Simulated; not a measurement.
# F2AgCr, a composed functional: a self-consistent calculation at fixed positions

Program: an electronic-structure code (development build), plane waves with its own PAW datasets. The cell is a known structure type with other elements put in, at an estimated volume. It was generated, and needn't be a real material.

## Input

Lengths are in Å, energies in eV and positions fractional. Keys for the starting density, mixing and convergence are left out.

```yaml
crystal:
  lattice:
    - [1.532196, 2.65384, 0.0]
    - [-1.532196, 2.65384, 0.0]
    - [0.0, -1.769223, 6.327803]
  atoms:
    - { symbol: F, position: [0.125, 0.125, 0.375] }
    - { symbol: F, position: [0.875, 0.875, 0.625] }
    - { symbol: Ag, position: [0.0, 0.0, 0.0] }
    - { symbol: Cr, position: [0.5, 0.5, 0.5], spin: 3.0 }
kpoints:
  mp_grid: { grid: [7, 7, 3], shift: [0, 0, 0] }
magnetization:
  spin_polarized: true
scf:
  occupations: { method: fermi_dirac, width: 0.0309 }
hamiltonian:
  pseudopotentials: { kind: paw }
  xc:
    exchange: hjs_pbesol
    correlation: pbesol
    exx: { coeff: 0.34, omega: 0.178 }
basis:
  ecutwfc: 420
```

## Result

- Free energy: -12518.1411 eV per cell, -3129.5353 eV per atom (its zero depends on the PAW datasets)
- Energy extrapolated to zero smearing: -12518.1401 eV per cell
- Valence electrons: 47
- k-points at the start of the run: 44
- Spin: collinear
- Total spin moment of the cell: about 3.8 μB

Electrons near each atom are the smooth valence density's integral over a sphere (radii in Å: F 0.96, Ag 1.40, Cr 1.40). The spheres may overlap, only waves up to 11 Å⁻¹ are summed, and the values aren't ionic charges. The spin moments are the program's own, from other spheres that don't overlap.

| Atom | Electrons | Spin moment, μB |
|---|---|---|
| F 1 | 6.91 | 0.06 |
| F 2 | 6.91 | 0.06 |
| Ag 3 | 17.99 | -0.02 |
| Cr 4 | 14.30 | 3.08 |

Long-wave Fourier components of the smooth valence density, as its integral over the cell times exp(-iG·r), in electrons:

| h k l | d, Å | Re | Im |
|---|---|---|---|
| 0 0 1 | 6.328 | -4.61 | 0.00 |
| 0 0 2 | 3.164 | 22.9 | 0.00 |
| 0 1 0 | 2.628 | 9.95 | 0.00 |
| 1 1 -1 | 2.628 | 9.96 | 0.00 |
| 1 0 0 | 2.628 | 9.95 | 0.00 |
| 0 1 -1 | 2.556 | 19.5 | 0.00 |
| 1 1 0 | 2.556 | 19.6 | 0.00 |
| 1 0 -1 | 2.556 | 19.5 | 0.00 |
| 1 1 -2 | 2.316 | 8.57 | 0.00 |
| 0 1 1 | 2.316 | 8.66 | 0.00 |
| 1 0 1 | 2.316 | 8.66 | 0.00 |
| 0 1 -2 | 2.175 | -4.14 | 0.00 |
| 1 0 -2 | 2.175 | -4.14 | 0.00 |
| 1 1 1 | 2.175 | -4.31 | 0.00 |

This state isn't known to be the ground state.
